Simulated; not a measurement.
# B2F, r2SCAN: a self-consistent calculation at fixed positions

Program: an electronic-structure code (development build), plane waves with its own PAW datasets. The cell is a known structure type with other elements put in, at an estimated volume, with no exact symmetry. It was generated, and needn't be a real material.

## Input

Lengths are in Å, energies in eV and positions fractional. Keys for the starting density, mixing and convergence are left out.

```yaml
crystal:
  lattice:
    - [1.43452218, 2.50080658, -0.01386062]
    - [-1.41968795, 2.49224281, -0.0037411]
    - [-0.01271045, -0.01276291, 3.56995027]
  atoms:
    - { symbol: B, position: [0.318731, 0.333596, 0.492337] }
    - { symbol: B, position: [0.64811, 0.697036, 0.472819] }
    - { symbol: F, position: [0.05769, 0.986356, 0.002857] }
kpoints:
  mp_grid: { grid: [7, 7, 5], shift: [0.0, 0.0, 0.0] }
magnetization:
  spin_polarized: false
scf:
  occupations: { method: fermi_dirac, width: 0.0527 }
  lower_state_search: "off"
hamiltonian:
  pseudopotentials: { kind: paw }
  xc: r2scan
basis:
  ecutwfc: 500
```

## Result

- Free energy: -1118.6598 eV per cell, -372.8866 eV per atom (its zero depends on the PAW datasets)
- Energy extrapolated to zero smearing: -1118.6556 eV per cell
- Valence electrons: 13
- k-points at the start of the run: 123
- Spin: not polarised

Electrons near each atom are the smooth valence density's integral over a sphere (radii in Å: B 1.15, F 0.96). The spheres may overlap, only waves up to 11 Å⁻¹ are summed, and the values aren't ionic charges.

| Atom | Electrons |
|---|---|
| B 1 | 3.11 |
| B 2 | 3.12 |
| F 3 | 6.64 |

Long-wave Fourier components of the smooth valence density, as its integral over the cell times exp(-iG·r), in electrons:

| h k l | d, Å | Re | Im |
|---|---|---|---|
| 0 0 1 | 3.570 | 2.45 | -0.46 |
| 1 1 0 | 2.496 | 3.67 | -1.33 |
| 1 0 0 | 2.484 | 3.68 | -1.80 |
| 0 1 0 | 2.471 | 4.18 | 0.47 |
| 1 1 -1 | 2.053 | 4.64 | -1.12 |
| 1 0 -1 | 2.048 | 4.38 | -1.38 |
| 1 1 1 | 2.039 | 4.53 | -1.12 |
| 0 1 1 | 2.034 | 4.45 | 0.28 |
| 1 0 1 | 2.030 | 4.32 | -1.40 |
| 0 1 -1 | 2.030 | 4.39 | 0.35 |
| 0 0 2 | 1.785 | 4.66 | 0.10 |
| 1 1 -2 | 1.457 | 2.16 | -0.53 |
| 1 0 -2 | 1.456 | 2.16 | -0.77 |
| 0 1 2 | 1.449 | 2.32 | 0.10 |

This state isn't known to be the ground state.
